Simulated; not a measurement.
# AuBa2H, r2SCAN: a self-consistent calculation at fixed positions

Program: an electronic-structure code (development build), plane waves with its own PAW datasets. The cell is a crystal's, with a point defect. It was generated, and needn't be a real material.

## Input

Lengths are in Å, energies in eV and positions fractional. Keys for the starting density, mixing and convergence are left out.

```yaml
crystal:
  lattice:
    - [4.198797, 0.047895, 0.04983]
    - [-2.05792, 3.634059, 0.024054]
    - [0.056896, -2.342727, 7.37836]
  atoms:
    - { symbol: Au, position: [0.489309, 0.994668, 0.507175] }
    - { symbol: Ba, position: [0.252224, 0.465219, 0.726911] }
    - { symbol: Ba, position: [0.758327, 0.571026, 0.289974] }
    - { symbol: H, position: [0.005983, 0.994046, 0.007848] }
kpoints:
  mp_grid: { grid: [5, 5, 3], shift: [0.5, 0.5, 0.0] }
magnetization:
  spin_polarized: true
scf:
  occupations: { method: gaussian, width: 0.0391 }
hamiltonian:
  pseudopotentials: { kind: paw }
  xc: r2scan
basis:
  ecutwfc: 500
```

## Result

- Free energy: -25109.1777 eV per cell, -6277.2944 eV per atom (its zero depends on the PAW datasets)
- Energy extrapolated to zero smearing: -25109.1777 eV per cell
- Valence electrons: 40
- k-points at the start of the run: 38
- Spin: collinear, with every site's spin moment under 0.01 μB

Electrons near each atom are the smooth valence density's integral over a sphere (radii in Å: Au 1.40, Ba 1.40, H 0.66). The spheres may overlap, only waves up to 11 Å⁻¹ are summed, and the values aren't ionic charges.

| Atom | Electrons |
|---|---|
| Au 1 | 18.16 |
| Ba 2 | 7.48 |
| Ba 3 | 7.49 |
| H 4 | 0.58 |

Long-wave Fourier components of the smooth valence density, as the integral over the cell of the density times exp(-iG·r), in electrons:

| h k l | d, Å | Re | Im |
|---|---|---|---|
| 0 0 1 | 7.408 | -19.7 | 0.91 |
| 0 0 2 | 3.704 | 5.92 | -0.40 |
| 1 0 0 | 3.646 | -12.5 | -0.96 |
| 0 1 -1 | 3.593 | -13.7 | -0.91 |
| 1 -1 0 | 3.555 | -9.79 | -0.30 |
| 0 1 0 | 3.500 | 5.96 | 1.42 |
| 1 0 -1 | 3.456 | 5.52 | 1.31 |
| 1 -1 1 | 3.437 | 5.54 | -0.50 |
| 1 0 1 | 3.113 | 20.0 | -0.41 |
| 0 1 -2 | 3.018 | 19.4 | 1.52 |
| 1 -1 -1 | 3.015 | 18.6 | 1.71 |
| 0 1 1 | 2.860 | -7.34 | -0.40 |
| 1 -1 2 | 2.809 | -9.81 | 0.48 |
| 1 0 -2 | 2.788 | -7.90 | -1.51 |

This state isn't known to be the ground state.
